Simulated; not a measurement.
# DyRh, PBE: a self-consistent calculation at fixed positions

Program: an electronic-structure code (development build), plane waves with its own PAW datasets. The cell matches entry 1524191 of the Crystallography Open Database, at 0.968 times its volume per atom.

## Input

Lengths are in Å, energies in eV and positions fractional. Keys for the starting density, mixing and convergence are left out.

```yaml
crystal:
  lattice:
    - [3.35742674, 0.0, 0.0]
    - [0.0, 3.35742674, 0.0]
    - [0.0, 0.0, 3.35742674]
  atoms:
    - { symbol: Dy, position: [0.0, 0.0, 0.0] }
    - { symbol: Rh, position: [0.5, 0.5, 0.5] }
kpoints:
  mp_grid: { grid: [5, 5, 5], shift: [0.5, 0.5, 0.5] }
magnetization:
  spin_polarized: true
scf:
  occupations: { method: fermi_dirac, width: 0.0418 }
hamiltonian:
  pseudopotentials: { kind: paw }
  xc: pbe
basis:
  ecutwfc: 420
```

## Result

- Free energy: -17009.5205 eV per cell, -8504.7602 eV per atom (its zero depends on the PAW datasets)
- Energy extrapolated to zero smearing: -17009.5020 eV per cell
- Valence electrons: 37
- k-points at the start of the run: 63 (the crystal's symmetry wasn't imposed)
- Spin: collinear
- Total spin moment of the cell: about 4.8 μB

Electrons near each atom are the smooth valence density's integral over a sphere (radii in Å: Dy 1.40, Rh 1.40). The spheres may overlap, only waves up to 11 Å⁻¹ are summed, and the values aren't ionic charges. The spin moments are the program's own, from other spheres that don't overlap.

| Atom | Electrons | Spin moment, μB |
|---|---|---|
| Dy 1 | 18.03 | 4.76 |
| Rh 2 | 16.30 | 0.00 |

Long-wave Fourier components of the smooth valence density, as its integral over the cell times exp(-iG·r), in electrons:

| h k l | d, Å | Re | Im |
|---|---|---|---|
| 0 0 1 | 3.357 | 1.85 | 0.00 |
| 0 1 0 | 3.357 | 1.85 | 0.00 |
| 1 0 0 | 3.357 | 1.85 | 0.00 |
| 0 1 1 | 2.374 | 18.8 | 0.00 |
| 0 1 -1 | 2.374 | 18.8 | 0.00 |
| 1 0 1 | 2.374 | 18.8 | 0.00 |
| 1 0 -1 | 2.374 | 18.8 | 0.00 |
| 1 1 0 | 2.374 | 18.8 | 0.00 |
| 1 -1 0 | 2.374 | 18.8 | 0.00 |
| 1 1 1 | 1.938 | 1.97 | 0.00 |
| 1 1 -1 | 1.938 | 1.97 | 0.00 |
| 1 -1 1 | 1.938 | 1.97 | 0.00 |
| 1 -1 -1 | 1.938 | 1.97 | 0.00 |
| 0 0 2 | 1.679 | 11.5 | 0.00 |

This state isn't known to be the ground state. An open f shell has many self-consistent states, and a run often ends in a higher one.
